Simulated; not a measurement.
# Ag4Ho2, PBE: a self-consistent calculation at fixed positions

Program: an electronic-structure code (development build), plane waves with its own PAW datasets. The cell is a slab in vacuum. It was generated, and needn't be a real material.

## Input

Lengths are in Å, energies in eV and positions fractional. Keys for the starting density, mixing and convergence are left out.

```yaml
crystal:
  lattice:
    - [3.70694, 0.0, 0.0]
    - [1.825116, -7.25473, 0.0]
    - [0.0, 0.0, 13.786276]
  atoms:
    - { symbol: Ag, position: [0.298069, 0.51648, 0.077993] }
    - { symbol: Ag, position: [0.060357, 0.98966, 0.268784] }
    - { symbol: Ag, position: [0.644919, 0.868996, 0.102855] }
    - { symbol: Ag, position: [0.480777, 0.243497, 0.273353] }
    - { symbol: Ho, position: [0.909414, 0.247323, 0.09421] }
    - { symbol: Ho, position: [0.731085, 0.575297, 0.265322] }
kpoints:
  mp_grid: { grid: [5, 3, 1], shift: [0.5, 0.0, 0.0] }
magnetization:
  spin_polarized: false
scf:
  occupations: { method: fermi_dirac }
  lower_state_search: "off"
hamiltonian:
  pseudopotentials: { kind: paw }
  xc: pbe
basis:
  ecutwfc: 420
```

## Result

- Free energy: -52994.2347 eV per cell, -8832.3724 eV per atom (its zero depends on the PAW datasets)
- Energy extrapolated to zero smearing: -52993.5029 eV per cell
- Valence electrons: 118
- k-points at the start of the run: 8
- Spin: not polarised

Electrons near each atom are the smooth valence density's integral over a sphere (radii in Å: Ag 1.40, Ho 1.40). The spheres may overlap, only waves up to 11 Å⁻¹ are summed, and the values aren't ionic charges.

| Atom | Electrons |
|---|---|
| Ag 1 | 18.11 |
| Ag 2 | 18.06 |
| Ag 3 | 17.93 |
| Ag 4 | 18.17 |
| Ho 5 | 19.04 |
| Ho 6 | 18.92 |

Long-wave Fourier components of the smooth valence density, as its integral over the cell times exp(-iG·r), in electrons:

| h k l | d, Å | Re | Im |
|---|---|---|---|
| 0 0 1 | 13.786 | 41.4 | -88.6 |
| 0 1 0 | 7.255 | -3.85 | -12.1 |
| 0 0 2 | 6.893 | -30.7 | -36.2 |
| 0 1 1 | 6.420 | -15.7 | -2.54 |
| 0 1 -1 | 6.420 | 3.36 | -1.55 |
| 0 1 2 | 4.997 | -7.36 | 8.12 |
| 0 1 -2 | 4.997 | -6.61 | 0.81 |
| 0 0 3 | 4.595 | 9.21 | -1.65 |
| 0 1 3 | 3.882 | -2.17 | 1.41 |
| 0 1 -3 | 3.882 | -5.33 | -10.1 |
| 0 2 0 | 3.627 | 6.54 | -0.58 |
| 1 0 0 | 3.595 | -2.90 | 13.9 |
| 1 1 0 | 3.588 | 5.79 | -2.87 |
| 0 2 1 | 3.508 | -5.97 | 3.21 |

This state isn't known to be the ground state.
